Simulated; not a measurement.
# YCd, r2SCAN: a self-consistent calculation at fixed positions

Program: an electronic-structure code (development build), plane waves with its own PAW datasets. The cell is strained, with displaced atoms. It was generated, and needn't be a real material.

## Input

Lengths are in Å, energies in eV and positions fractional. Keys for the starting density, mixing and convergence are left out.

```yaml
crystal:
  lattice:
    - [3.661344, 0.021722, 0.025263]
    - [0.021722, 3.690175, -0.090136]
    - [0.025263, -0.090136, 3.684824]
  atoms:
    - { symbol: "Y", position: [0.420874, 0.538305, 0.543274] }
    - { symbol: Cd, position: [0.934767, 0.046867, 0.055088] }
kpoints:
  mp_grid: { grid: [5, 5, 5], shift: [0.5, 0.5, 0.0] }
magnetization:
  spin_polarized: false
scf:
  occupations: { method: fermi_dirac }
  lower_state_search: "off"
hamiltonian:
  pseudopotentials: { kind: paw }
  xc: r2scan
basis:
  ecutwfc: 500
```

## Result

- Free energy: -12128.6954 eV per cell, -6064.3477 eV per atom (its zero depends on the PAW datasets)
- Energy extrapolated to zero smearing: -12128.6711 eV per cell
- Valence electrons: 31
- k-points at the start of the run: 63
- Spin: not polarised

Electrons near each atom are the smooth valence density's integral over a sphere (radii in Å: Y 1.40, Cd 1.40). The spheres may overlap, only waves up to 11 Å⁻¹ are summed, and the values aren't ionic charges.

| Atom | Electrons |
|---|---|
| Y 1 | 8.81 |
| Cd 2 | 18.89 |

Long-wave Fourier components of the smooth valence density, as the integral over the cell of the density times exp(-iG·r), in electrons:

| h k l | d, Å | Re | Im |
|---|---|---|---|
| 0 1 0 | 3.687 | 8.36 | -2.90 |
| 0 0 1 | 3.681 | 8.18 | -3.46 |
| 1 0 0 | 3.661 | 8.34 | 3.01 |
| 0 1 -1 | 2.671 | 16.8 | 0.78 |
| 1 0 1 | 2.614 | 16.3 | 1.74 |
| 1 1 0 | 2.614 | 16.2 | 2.50 |
| 1 -1 0 | 2.582 | 12.3 | 10.6 |
| 1 0 -1 | 2.578 | 11.8 | 11.2 |
| 0 1 1 | 2.543 | 13.1 | -9.13 |
| 1 -1 1 | 2.159 | 6.35 | 1.99 |
| 1 1 -1 | 2.156 | 6.04 | 2.75 |
| 1 1 1 | 2.107 | 6.24 | -2.17 |
| 1 -1 -1 | 2.071 | 3.07 | 5.62 |
| 0 2 0 | 1.843 | 8.99 | -5.70 |

This state isn't known to be the ground state.
